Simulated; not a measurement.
# YNaS2, r2SCAN +U: a self-consistent calculation at fixed positions

Program: an electronic-structure code (development build), plane waves with its own PAW datasets. The cell is strained, with displaced atoms. It was generated, and needn't be a real material.

## Input

Lengths are in Å, energies in eV and positions fractional. Keys for the starting density, mixing and convergence are left out.

```yaml
crystal:
  lattice:
    - [3.855847, -0.038734, -0.051797]
    - [-1.961469, 3.395046, -0.014858]
    - [-2.025717, 1.065901, 6.352855]
  atoms:
    - { symbol: "Y", position: [0.568361, 0.453758, 0.524542] }
    - { symbol: Na, position: [0.999358, 0.044361, 0.022598] }
    - { symbol: S, position: [0.272636, 0.792851, 0.695771] }
    - { symbol: S, position: [0.687697, 0.228445, 0.186567] }
kpoints:
  mp_grid: { grid: [6, 5, 3], shift: [0.0, 0.0, 0.0] }
magnetization:
  spin_polarized: false
scf:
  occupations: { method: fermi_dirac }
  lower_state_search: "off"
hamiltonian:
  pseudopotentials: { kind: paw }
  xc: r2scan
  hubbard:
    projectors: all-electron-ortho-atomic
    sites: [{ species: "Y", l: d, u_eff: 7.45 }]
basis:
  ecutwfc: 500
```

## Result

- Free energy: -7161.0920 eV per cell, -1790.2730 eV per atom (its zero depends on the PAW datasets)
- Energy extrapolated to zero smearing: -7161.0920 eV per cell
- Valence electrons: 32
- k-points at the start of the run: 46
- Spin: not polarised

Electrons near each atom are the smooth valence density's integral over a sphere (radii in Å: Y 1.40, Na 1.40, S 1.32). The spheres may overlap, only waves up to 11 Å⁻¹ are summed, and the values aren't ionic charges.

| Atom | Electrons |
|---|---|
| Y 1 | 8.87 |
| Na 2 | 8.66 |
| S 3 | 5.79 |
| S 4 | 5.48 |

Eigenvalues of the Hubbard occupation matrices (for one spin):

- Y 1 4d: 0.08 0.09 0.10 0.21 0.23

Long-wave Fourier components of the smooth valence density, as the integral over the cell of the density times exp(-iG·r), in electrons:

| h k l | d, Å | Re | Im |
|---|---|---|---|
| 0 0 1 | 6.337 | -0.20 | 0.12 |
| 0 1 0 | 3.337 | 2.52 | -3.59 |
| 1 -1 -1 | 3.331 | 1.69 | 5.98 |
| 1 0 0 | 3.249 | 0.14 | 2.09 |
| 1 -1 0 | 3.170 | 4.71 | -2.94 |
| 0 0 2 | 3.169 | 7.35 | -7.75 |
| 1 0 -1 | 3.168 | 6.31 | 0.95 |
| 0 1 1 | 3.155 | 5.98 | -3.79 |
| 0 1 -1 | 2.784 | 15.0 | -0.87 |
| 1 -1 -2 | 2.768 | 13.9 | -0.94 |
| 1 0 1 | 2.676 | 13.8 | -1.36 |
| 1 0 -2 | 2.546 | 2.50 | 1.81 |
| 1 -1 1 | 2.510 | 3.26 | 3.92 |
| 0 1 2 | 2.493 | 0.45 | -3.77 |

This state isn't known to be the ground state.
